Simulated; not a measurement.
# Ag2AsKP4, r2SCAN: a self-consistent calculation at fixed positions

Program: an electronic-structure code (development build), plane waves with its own PAW datasets. The cell is a known structure type with other elements put in, at an estimated volume. It was generated, and needn't be a real material.

## Input

Lengths are in Å, energies in eV and positions fractional. Keys for the starting density, mixing and convergence are left out.

```yaml
crystal:
  lattice:
    - [-3.229073, 3.229073, 3.873597]
    - [3.229073, -3.229073, 3.873597]
    - [3.229073, 3.229073, -3.873597]
  atoms:
    - { symbol: Ag, position: [0.25, 0.75, 0.5] }
    - { symbol: Ag, position: [0.75, 0.25, 0.5] }
    - { symbol: As, position: [0.0, 0.0, 0.0] }
    - { symbol: K, position: [0.5, 0.5, 0.0] }
    - { symbol: P, position: [0.0315, 0.6965, 0.0] }
    - { symbol: P, position: [0.3035, 0.3035, 0.335] }
    - { symbol: P, position: [0.6965, 0.0315, 0.0] }
    - { symbol: P, position: [0.9685, 0.9685, 0.665] }
kpoints:
  mp_grid: { grid: [4, 4, 4], shift: [0.0, 0.0, 0.0] }
magnetization:
  spin_polarized: false
scf:
  occupations: { method: fermi_dirac, width: 0.0495 }
  lower_state_search: "off"
hamiltonian:
  pseudopotentials: { kind: paw }
  xc: r2scan
basis:
  ecutwfc: 500
```

## Result

- Free energy: -24641.8738 eV per cell, -3080.2342 eV per atom (its zero depends on the PAW datasets)
- Energy extrapolated to zero smearing: -24641.8513 eV per cell
- Valence electrons: 82
- k-points at the start of the run: 13
- Spin: not polarised

Electrons near each atom are the smooth valence density's integral over a sphere (radii in Å: Ag 1.40, As 1.40, K 1.40, P 1.39). The spheres may overlap, only waves up to 11 Å⁻¹ are summed, and the values aren't ionic charges.

| Atom | Electrons |
|---|---|
| Ag 1 | 18.09 |
| Ag 2 | 18.09 |
| As 3 | 16.61 |
| K 4 | 7.90 |
| P 5 | 5.25 |
| P 6 | 5.25 |
| P 7 | 5.25 |
| P 8 | 5.25 |

Long-wave Fourier components of the smooth valence density, as its integral over the cell times exp(-iG·r), in electrons:

| h k l | d, Å | Re | Im |
|---|---|---|---|
| 0 1 0 | 4.961 | 10.2 | 0.00 |
| 0 1 -1 | 4.961 | 10.2 | 0.00 |
| 1 0 0 | 4.961 | 10.2 | 0.00 |
| 1 0 -1 | 4.961 | 10.2 | 0.00 |
| 0 0 1 | 4.567 | -9.18 | 0.00 |
| 1 -1 0 | 4.567 | -9.18 | 0.00 |
| 1 1 -1 | 3.874 | -13.1 | 0.00 |
| 1 -1 1 | 3.229 | 38.2 | 0.00 |
| 1 -1 -1 | 3.229 | 38.2 | 0.00 |
| 0 2 -1 | 2.954 | 39.6 | -5.18 |
| 1 1 0 | 2.954 | 39.6 | 5.18 |
| 1 1 -2 | 2.954 | 39.6 | 5.18 |
| 2 0 -1 | 2.954 | 39.6 | -5.18 |
| 0 1 1 | 2.706 | 3.97 | 3.15 |

This state isn't known to be the ground state.
